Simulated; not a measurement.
# Cs2Cl2O4, r2SCAN: a self-consistent calculation at fixed positions

Program: an electronic-structure code (development build), plane waves with its own PAW datasets. The cell is a known structure type with other elements put in, then strained and with its atoms displaced. It was generated, and needn't be a real material.

## Input

Lengths are in Å, energies in eV and positions fractional. Keys for the starting density, mixing and convergence are left out.

```yaml
crystal:
  lattice:
    - [3.203907, 3.303504, -0.008523]
    - [3.213323, -3.312573, 0.007994]
    - [0.000635, 0.019095, -7.69261]
  atoms:
    - { symbol: Cs, position: [0.995996, 0.005719, 0.983595] }
    - { symbol: Cs, position: [0.993424, 0.003092, 0.492943] }
    - { symbol: Cl, position: [0.475241, 0.579047, 0.75634] }
    - { symbol: Cl, position: [0.509866, 0.442734, 0.24797] }
    - { symbol: O, position: [0.161968, 0.509714, 0.75328] }
    - { symbol: O, position: [0.903238, 0.509709, 0.273025] }
    - { symbol: O, position: [0.470099, 0.106698, 0.240198] }
    - { symbol: O, position: [0.565197, 0.890807, 0.739562] }
kpoints:
  mp_grid: { grid: [4, 4, 3], shift: [0.5, 0.0, 0.5] }
magnetization:
  spin_polarized: false
scf:
  occupations: { method: fermi_dirac, width: 0.065 }
  lower_state_search: "off"
hamiltonian:
  pseudopotentials: { kind: paw }
  xc: r2scan
basis:
  ecutwfc: 500
```

## Result

- Free energy: -15807.6429 eV per cell, -1975.9554 eV per atom (its zero depends on the PAW datasets)
- Energy extrapolated to zero smearing: -15807.6420 eV per cell
- Valence electrons: 56
- k-points at the start of the run: 24
- Spin: not polarised

Electrons near each atom are the smooth valence density's integral over a sphere (radii in Å: Cs 1.40, Cl 1.28, O 0.95). The spheres may overlap, only waves up to 11 Å⁻¹ are summed, and the values aren't ionic charges.

| Atom | Electrons |
|---|---|
| Cs 1 | 6.72 |
| Cs 2 | 6.73 |
| Cl 3 | 8.15 |
| Cl 4 | 6.85 |
| O 5 | 5.96 |
| O 6 | 5.51 |
| O 7 | 5.78 |
| O 8 | 5.94 |

Long-wave Fourier components of the smooth valence density, as its integral over the cell times exp(-iG·r), in electrons:

| h k l | d, Å | Re | Im |
|---|---|---|---|
| 0 0 1 | 7.692 | -0.48 | 0.51 |
| 0 1 0 | 4.613 | -0.55 | 1.03 |
| 1 0 0 | 4.600 | -1.87 | -0.37 |
| 0 1 -1 | 3.962 | 10.3 | -0.83 |
| 1 0 1 | 3.954 | 4.31 | -1.72 |
| 0 1 1 | 3.950 | -9.59 | -0.05 |
| 1 0 -1 | 3.942 | -5.97 | 0.11 |
| 0 0 2 | 3.846 | -19.5 | 1.89 |
| 1 -1 0 | 3.308 | 1.95 | 2.67 |
| 1 1 0 | 3.209 | -1.22 | 2.43 |
| 1 -1 1 | 3.044 | -16.5 | 1.67 |
| 1 -1 -1 | 3.033 | 17.6 | -1.49 |
| 1 1 1 | 2.962 | -0.24 | 1.88 |
| 1 1 -1 | 2.961 | 1.66 | -0.90 |

This state isn't known to be the ground state.
